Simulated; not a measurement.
# Cs2Gd2Re2S6, r2SCAN: a self-consistent calculation at fixed positions

Program: an electronic-structure code (development build), plane waves with its own PAW datasets. The cell is a known structure type with other elements put in, at an estimated volume. It was generated, and needn't be a real material.

## Input

Lengths are in Å, energies in eV and positions fractional. Keys for the starting density, mixing and convergence are left out.

```yaml
crystal:
  lattice:
    - [4.10303185, 0.0, 0.0]
    - [2.05151592, -7.63403204, 0.0]
    - [0.0, 0.0, -10.78965184]
  atoms:
    - { symbol: Cs, position: [0.73992, 0.52016, 0.75] }
    - { symbol: Cs, position: [0.26008, 0.47984, 0.25] }
    - { symbol: Gd, position: [0.0, 0.0, 0.0] }
    - { symbol: Gd, position: [0.0, 0.0, 0.5] }
    - { symbol: Re, position: [0.45994, 0.08012, 0.75] }
    - { symbol: Re, position: [0.54006, 0.91988, 0.25] }
    - { symbol: S, position: [0.38003, 0.23994, 0.94435] }
    - { symbol: S, position: [0.61997, 0.76006, 0.44435] }
    - { symbol: S, position: [0.61997, 0.76006, 0.05565] }
    - { symbol: S, position: [0.38003, 0.23994, 0.55565] }
    - { symbol: S, position: [0.0541, 0.8918, 0.75] }
    - { symbol: S, position: [0.9459, 0.1082, 0.25] }
kpoints:
  mp_grid: { grid: [5, 3, 2], shift: [0.5, 0.5, 0.5] }
magnetization:
  spin_polarized: false
scf:
  occupations: { method: fermi_dirac, width: 0.0158 }
  lower_state_search: standard
hamiltonian:
  pseudopotentials: { kind: paw }
  xc: r2scan
basis:
  ecutwfc: 500
```

## Result

- Free energy: -57258.4963 eV per cell, -4771.5414 eV per atom (its zero depends on the PAW datasets)
- Energy extrapolated to zero smearing: -57258.4958 eV per cell
- Valence electrons: 120
- k-points at the start of the run: 8
- Spin: not polarised

Electrons near each atom are the smooth valence density's integral over a sphere (radii in Å: Cs 1.40, Gd 1.40, Re 1.40, S 1.32). The spheres may overlap, only waves up to 11 Å⁻¹ are summed, and the values aren't ionic charges.

| Atom | Electrons |
|---|---|
| Cs 1 | 6.69 |
| Cs 2 | 6.69 |
| Gd 3 | 15.84 |
| Gd 4 | 15.84 |
| Re 5 | 13.46 |
| Re 6 | 13.46 |
| S 7 | 5.37 |
| S 8 | 5.37 |
| S 9 | 5.37 |
| S 10 | 5.37 |
| S 11 | 5.39 |
| S 12 | 5.39 |

Long-wave Fourier components of the smooth valence density, as its integral over the cell times exp(-iG·r), in electrons:

| h k l | d, Å | Re | Im |
|---|---|---|---|
| 0 1 0 | 7.634 | 51.1 | 0.00 |
| 0 1 1 | 6.232 | 11.3 | 0.00 |
| 0 1 -1 | 6.232 | -11.3 | 0.00 |
| 0 0 2 | 5.395 | -1.98 | 0.00 |
| 0 1 2 | 4.406 | 12.2 | 0.00 |
| 0 1 -2 | 4.406 | 12.2 | 0.00 |
| 1 1 0 | 3.962 | 0.77 | 0.00 |
| 1 0 0 | 3.962 | 0.77 | 0.00 |
| 0 2 0 | 3.817 | 31.2 | 0.00 |
| 1 1 1 | 3.720 | -2.13 | 0.00 |
| 1 1 -1 | 3.720 | 2.13 | 0.00 |
| 1 0 1 | 3.720 | 2.13 | 0.00 |
| 1 0 -1 | 3.720 | -2.13 | 0.00 |
| 0 2 1 | 3.599 | 12.2 | 0.00 |

This state isn't known to be the ground state.
